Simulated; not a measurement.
# LaCs, r2SCAN: a self-consistent calculation at fixed positions

Program: an electronic-structure code (development build), plane waves with its own PAW datasets. The cell is a known structure type with other elements put in, at an estimated volume. It was generated, and needn't be a real material.

## Input

Lengths are in Å, energies in eV and positions fractional. Keys for the starting density, mixing and convergence are left out.

```yaml
crystal:
  lattice:
    - [4.37585, 0.0, 0.0]
    - [0.0, 4.37585, 0.0]
    - [0.0, 0.0, 4.504151]
  atoms:
    - { symbol: La, position: [0.5, 0.5, 0.5] }
    - { symbol: Cs, position: [0.0, 0.0, 0.0] }
kpoints:
  mp_grid: { grid: [4, 4, 4], shift: [0.0, 0.0, 0.0] }
magnetization:
  spin_polarized: false
scf:
  occupations: { method: fermi_dirac, width: 0.0447 }
  lower_state_search: "off"
hamiltonian:
  pseudopotentials: { kind: paw }
  xc: r2scan
basis:
  ecutwfc: 500
```

## Result

- Free energy: -11948.6448 eV per cell, -5974.3224 eV per atom (its zero depends on the PAW datasets)
- Energy extrapolated to zero smearing: -11948.6215 eV per cell
- Valence electrons: 20
- k-points at the start of the run: 18
- Spin: not polarised

Electrons near each atom are the smooth valence density's integral over a sphere (radii in Å: La 1.40, Cs 1.40). The spheres may overlap, only waves up to 11 Å⁻¹ are summed, and the values aren't ionic charges.

| Atom | Electrons |
|---|---|
| La 1 | 8.18 |
| Cs 2 | 6.72 |

Long-wave Fourier components of the smooth valence density, as its integral over the cell times exp(-iG·r), in electrons:

| h k l | d, Å | Re | Im |
|---|---|---|---|
| 0 0 1 | 4.504 | -1.40 | 0.00 |
| 0 1 0 | 4.376 | -1.35 | 0.00 |
| 1 0 0 | 4.376 | -1.35 | 0.00 |
| 0 1 1 | 3.139 | 7.36 | 0.00 |
| 0 1 -1 | 3.139 | 7.36 | 0.00 |
| 1 0 1 | 3.139 | 7.36 | 0.00 |
| 1 0 -1 | 3.139 | 7.36 | 0.00 |
| 1 1 0 | 3.094 | 7.23 | 0.00 |
| 1 -1 0 | 3.094 | 7.23 | 0.00 |
| 1 1 1 | 2.550 | -0.80 | 0.00 |
| 1 1 -1 | 2.550 | -0.80 | 0.00 |
| 1 -1 1 | 2.550 | -0.80 | 0.00 |
| 1 -1 -1 | 2.550 | -0.80 | 0.00 |
| 0 0 2 | 2.252 | 3.60 | 0.00 |

This state isn't known to be the ground state.
